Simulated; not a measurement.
# ZrB5, a composed functional: a self-consistent calculation at fixed positions

Program: an electronic-structure code (development build), plane waves with its own PAW datasets. The cell is a known structure type with other elements put in, then strained and with its atoms displaced. It was generated, and needn't be a real material.

## Input

Lengths are in Å, energies in eV and positions fractional. Keys for the starting density, mixing and convergence are left out.

```yaml
crystal:
  lattice:
    - [2.233853, 3.869188, -0.000872]
    - [-2.220762, 3.86163, 0.005035]
    - [-0.003696, 0.001504, 2.802068]
  atoms:
    - { symbol: Zr, position: [0.989279, 0.016777, 0.016163] }
    - { symbol: B, position: [0.499542, 0.500645, 0.497433] }
    - { symbol: B, position: [0.481417, 0.01788, 0.511681] }
    - { symbol: B, position: [0.998833, 0.501245, 0.493345] }
    - { symbol: B, position: [0.348619, 0.317556, 0.003833] }
    - { symbol: B, position: [0.686891, 0.662664, 0.002] }
kpoints:
  mp_grid: { grid: [3, 3, 4], shift: [0, 0, 0] }
magnetization:
  spin_polarized: false
scf:
  occupations: { method: fermi_dirac }
hamiltonian:
  pseudopotentials: { kind: paw }
  xc:
    exchange: pbe
    correlation: pbe
    exx: { coeff: 0.29, omega: 0.149 }
basis:
  ecutwfc: 420
```

## Result

The hybrid ran on the mesh above. Its free energy and density were then corrected to a 5×5×6 mesh, by adding the change that a PBE run showed between the two meshes.

- Free energy: -4963.3194 eV per cell, -827.2199 eV per atom (its zero depends on the PAW datasets)
- Valence electrons: 27
- k-points at the start of the run: 19
- Spin: not polarised

Electrons near each atom are the smooth valence density's integral over a sphere (radii in Å: Zr 1.40, B 1.15). The spheres may overlap, only waves up to 11 Å⁻¹ are summed, and the values aren't ionic charges.

| Atom | Electrons |
|---|---|
| Zr 1 | 10.51 |
| B 2 | 3.03 |
| B 3 | 3.13 |
| B 4 | 3.11 |
| B 5 | 3.39 |
| B 6 | 3.30 |

Long-wave Fourier components of the smooth valence density, as its integral over the cell times exp(-iG·r), in electrons:

| h k l | d, Å | Re | Im |
|---|---|---|---|
| 1 1 0 | 3.865 | 3.75 | -0.20 |
| 1 0 0 | 3.865 | 4.00 | 0.54 |
| 0 1 0 | 3.854 | 4.00 | -1.13 |
| 0 0 1 | 2.802 | 4.36 | -0.59 |
| 1 0 -1 | 2.271 | 3.83 | 0.92 |
| 1 1 1 | 2.270 | 3.77 | -0.51 |
| 0 1 1 | 2.269 | 3.84 | -0.67 |
| 1 1 -1 | 2.268 | 3.78 | 0.33 |
| 1 0 1 | 2.267 | 3.87 | -0.02 |
| 0 1 -1 | 2.263 | 3.90 | -0.14 |
| 2 1 0 | 2.234 | 4.64 | -0.09 |
| 1 2 0 | 2.227 | 4.61 | -0.44 |
| 1 -1 0 | 2.227 | 4.58 | 0.14 |
| 2 2 0 | 1.933 | 3.74 | -0.18 |

This state isn't known to be the ground state.
